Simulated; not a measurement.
# O9BaTa2Bi2, PBE: a self-consistent calculation at fixed positions

Program: an electronic-structure code (development build), plane waves with its own PAW datasets. The cell is disordered. It was generated, and needn't be a real material.

## Input

Lengths are in Å, energies in eV and positions fractional. Keys for the starting density, mixing and convergence are left out.

```yaml
crystal:
  lattice:
    - [7.170817, 0.545377, 0.017098]
    - [-0.032983, 6.909721, -0.188788]
    - [0.578222, 0.682476, 4.557494]
  atoms:
    - { symbol: O, position: [0.891885, 0.769116, 0.577714] }
    - { symbol: O, position: [0.746026, 0.214163, 0.260179] }
    - { symbol: Ba, position: [0.542085, 0.862228, 0.3504] }
    - { symbol: Ta, position: [0.175425, 0.795796, 0.939238] }
    - { symbol: Ta, position: [0.278487, 0.335776, 0.902668] }
    - { symbol: O, position: [0.912646, 0.999679, 0.21354] }
    - { symbol: O, position: [0.534438, 0.377243, 0.212769] }
    - { symbol: O, position: [0.528635, 0.587078, 0.878533] }
    - { symbol: O, position: [0.125998, 0.136827, 0.587667] }
    - { symbol: O, position: [0.849577, 0.659675, 0.035559] }
    - { symbol: O, position: [0.60424, 0.409428, 0.573308] }
    - { symbol: O, position: [0.101019, 0.911049, 0.433721] }
    - { symbol: Bi, position: [0.797225, 0.097091, 0.753997] }
    - { symbol: Bi, position: [0.974949, 0.442448, 0.416083] }
kpoints:
  mp_grid: { grid: [3, 3, 4], shift: [0.0, 0.5, 0.5] }
magnetization:
  spin_polarized: false
scf:
  occupations: { method: fermi_dirac }
  lower_state_search: "off"
hamiltonian:
  pseudopotentials: { kind: paw }
  xc: pbe
basis:
  ecutwfc: 420
```

## Result

- Free energy: -55686.2940 eV per cell, -3977.5924 eV per atom (its zero depends on the PAW datasets)
- Energy extrapolated to zero smearing: -55686.1091 eV per cell
- Valence electrons: 120
- k-points at the start of the run: 18
- Spin: not polarised

Electrons near each atom are the smooth valence density's integral over a sphere (radii in Å: O 0.95, Ba 1.40, Ta 1.40, Bi 1.40). The spheres may overlap, only waves up to 11 Å⁻¹ are summed, and the values aren't ionic charges.

| Atom | Electrons |
|---|---|
| O 1 | 5.40 |
| O 2 | 5.46 |
| Ba 3 | 7.37 |
| Ta 4 | 10.58 |
| Ta 5 | 10.59 |
| O 6 | 5.48 |
| O 7 | 5.31 |
| O 8 | 5.32 |
| O 9 | 5.49 |
| O 10 | 5.39 |
| O 11 | 5.36 |
| O 12 | 5.41 |
| Bi 13 | 12.66 |
| Bi 14 | 12.69 |

Long-wave Fourier components of the smooth valence density, as its integral over the cell times exp(-iG·r), in electrons:

| h k l | d, Å | Re | Im |
|---|---|---|---|
| 1 0 0 | 7.112 | 17.5 | 10.8 |
| 0 1 0 | 6.852 | 0.20 | -5.22 |
| 1 1 0 | 5.077 | 16.2 | 7.91 |
| 1 -1 0 | 4.803 | 7.03 | -1.53 |
| 0 0 1 | 4.572 | -4.00 | 1.71 |
| 1 0 1 | 4.096 | -4.02 | -10.9 |
| 0 1 1 | 4.014 | -2.97 | 8.70 |
| 1 1 1 | 3.739 | 0.51 | 15.7 |
| 1 0 -1 | 3.636 | -16.5 | -8.38 |
| 0 1 -1 | 3.622 | -4.50 | 4.64 |
| 2 0 0 | 3.556 | 1.40 | -2.13 |
| 0 2 0 | 3.426 | -0.92 | 11.1 |
| 1 -1 1 | 3.329 | 0.63 | 10.5 |
| 1 -1 -1 | 3.295 | 10.6 | -8.58 |

This state isn't known to be the ground state.
